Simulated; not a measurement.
# F6Ti2, r2SCAN: a self-consistent calculation at fixed positions

Program: an electronic-structure code (development build), plane waves with its own PAW datasets. The cell is a known structure type with other elements put in, at an estimated volume. It was generated, and needn't be a real material.

## Input

Lengths are in Å, energies in eV and positions fractional. Keys for the starting density, mixing and convergence are left out.

```yaml
crystal:
  lattice:
    - [2.35190216, -4.54504891, 0.0]
    - [2.35190216, -1.66400952, -4.22948667]
    - [5.56759681, 0.0, 0.0]
  atoms:
    - { symbol: F, position: [0.38, 0.75, 0.75] }
    - { symbol: F, position: [0.12, 0.38, 0.75] }
    - { symbol: F, position: [0.75, 0.12, 0.75] }
    - { symbol: F, position: [0.62, 0.25, 0.25] }
    - { symbol: F, position: [0.88, 0.62, 0.25] }
    - { symbol: F, position: [0.25, 0.88, 0.25] }
    - { symbol: Ti, position: [0.0, 0.0, 0.0] }
    - { symbol: Ti, position: [0.5, 0.5, 0.5] }
kpoints:
  mp_grid: { grid: [4, 4, 4], shift: [0.0, 0.0, 0.0] }
magnetization:
  spin_polarized: false
scf:
  occupations: { method: tetrahedron }
  lower_state_search: "off"
hamiltonian:
  pseudopotentials: { kind: paw }
  xc: r2scan
basis:
  ecutwfc: 500
```

## Result

- Free energy: -9878.0436 eV per cell, -1234.7554 eV per atom (its zero depends on the PAW datasets)
- Valence electrons: 66
- k-points at the start of the run: 13
- Spin: not polarised

Electrons near each atom are the smooth valence density's integral over a sphere (radii in Å: F 0.96, Ti 1.40). The spheres may overlap, only waves up to 11 Å⁻¹ are summed, and the values aren't ionic charges.

| Atom | Electrons |
|---|---|
| F 1 | 6.75 |
| F 2 | 6.75 |
| F 3 | 6.75 |
| F 4 | 6.75 |
| F 5 | 6.75 |
| F 6 | 6.75 |
| Ti 7 | 11.25 |
| Ti 8 | 11.25 |

Long-wave Fourier components of the smooth valence density, as its integral over the cell times exp(-iG·r), in electrons:

| h k l | d, Å | Re | Im |
|---|---|---|---|
| 0 1 1 | 3.756 | 20.9 | 0.00 |
| 1 1 0 | 3.756 | 20.9 | 0.00 |
| 1 0 1 | 3.756 | 20.9 | 0.00 |
| 0 1 -1 | 2.766 | 9.53 | 0.00 |
| 1 0 -1 | 2.766 | 9.53 | 0.00 |
| 1 1 2 | 2.766 | 9.53 | 0.00 |
| 1 2 1 | 2.559 | -1.61 | 0.00 |
| 1 -1 0 | 2.559 | -1.61 | 0.00 |
| 2 1 1 | 2.559 | -1.61 | 0.00 |
| 0 0 2 | 2.360 | -16.4 | 0.00 |
| 1 2 0 | 2.249 | 22.1 | 0.00 |
| 1 2 2 | 2.249 | -22.1 | 0.00 |
| 1 -1 1 | 2.249 | -22.1 | 0.00 |
| 1 -1 -1 | 2.249 | 22.1 | 0.00 |

This state isn't known to be the ground state.
